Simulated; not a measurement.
# F8Mo2Cu2, a composed functional: a self-consistent calculation at fixed positions

Program: an electronic-structure code (development build), plane waves with its own PAW datasets. The cell is a known structure type with other elements put in, then strained and with its atoms displaced. It was generated, and needn't be a real material.

## Input

Lengths are in Å, energies in eV and positions fractional. Keys for the starting density, mixing and convergence are left out.

```yaml
crystal:
  lattice:
    - [5.051203, 0.104697, -0.131067]
    - [-0.123851, 4.915611, -0.1094]
    - [-1.13874, -0.09206, 6.146911]
  atoms:
    - { symbol: F, position: [0.778288, 0.561447, 0.363797] }
    - { symbol: F, position: [0.2107, 0.43077, 0.599848] }
    - { symbol: Mo, position: [0.041457, 0.24811, 0.333717] }
    - { symbol: Mo, position: [0.942508, 0.762359, 0.675815] }
    - { symbol: F, position: [0.219493, 0.950764, 0.420706] }
    - { symbol: F, position: [0.798018, 0.055238, 0.593555] }
    - { symbol: Cu, position: [0.495872, 0.248071, 0.849064] }
    - { symbol: Cu, position: [0.523611, 0.750344, 0.162257] }
    - { symbol: F, position: [0.236789, 0.422665, 0.164171] }
    - { symbol: F, position: [0.77144, 0.556939, 0.857212] }
    - { symbol: F, position: [0.728539, 0.098402, 0.121318] }
    - { symbol: F, position: [0.25108, 0.903831, 0.889219] }
kpoints:
  mp_grid: { grid: [4, 4, 3], shift: [0.0, 0.5, 0.0] }
magnetization:
  spin_polarized: false
scf:
  occupations: { method: gaussian, width: 0.0323 }
  lower_state_search: "off"
hamiltonian:
  pseudopotentials: { kind: paw }
  xc:
    exchange: { pbe: { weight: 1.0, kappa: 0.466, mu: 0.1776 } }
    correlation: pbe
basis:
  ecutwfc: 420
```

## Result

- Free energy: -29460.2627 eV per cell, -2455.0219 eV per atom (its zero depends on the PAW datasets)
- Energy extrapolated to zero smearing: -29460.2573 eV per cell
- Valence electrons: 122
- k-points at the start of the run: 24
- Spin: not polarised

Electrons near each atom are the smooth valence density's integral over a sphere (radii in Å: F 0.96, Mo 1.40, Cu 1.40). The spheres may overlap, only waves up to 11 Å⁻¹ are summed, and the values aren't ionic charges.

| Atom | Electrons |
|---|---|
| F 1 | 6.77 |
| F 2 | 6.78 |
| Mo 3 | 13.87 |
| Mo 4 | 13.85 |
| F 5 | 6.81 |
| F 6 | 6.91 |
| Cu 7 | 18.43 |
| Cu 8 | 18.62 |
| F 9 | 6.77 |
| F 10 | 6.75 |
| F 11 | 6.75 |
| F 12 | 6.74 |

Long-wave Fourier components of the smooth valence density, as its integral over the cell times exp(-iG·r), in electrons:

| h k l | d, Å | Re | Im |
|---|---|---|---|
| 0 0 1 | 6.112 | 4.80 | -1.80 |
| 1 0 0 | 4.943 | -6.94 | 2.90 |
| 0 1 0 | 4.916 | 0.38 | -1.30 |
| 1 0 -1 | 4.307 | -28.6 | 0.65 |
| 0 1 -1 | 3.895 | -7.29 | -1.88 |
| 0 1 1 | 3.769 | 5.88 | 2.18 |
| 1 -1 0 | 3.505 | 6.20 | -0.52 |
| 1 0 1 | 3.504 | -31.5 | 3.93 |
| 1 1 0 | 3.467 | -7.86 | -0.67 |
| 1 1 -1 | 3.262 | 36.9 | -1.65 |
| 1 -1 -1 | 3.217 | -45.1 | -2.65 |
| 0 0 2 | 3.056 | -16.4 | 1.56 |
| 1 -1 1 | 2.890 | 32.2 | -4.22 |
| 1 0 -2 | 2.881 | -1.23 | -3.89 |

This state isn't known to be the ground state.
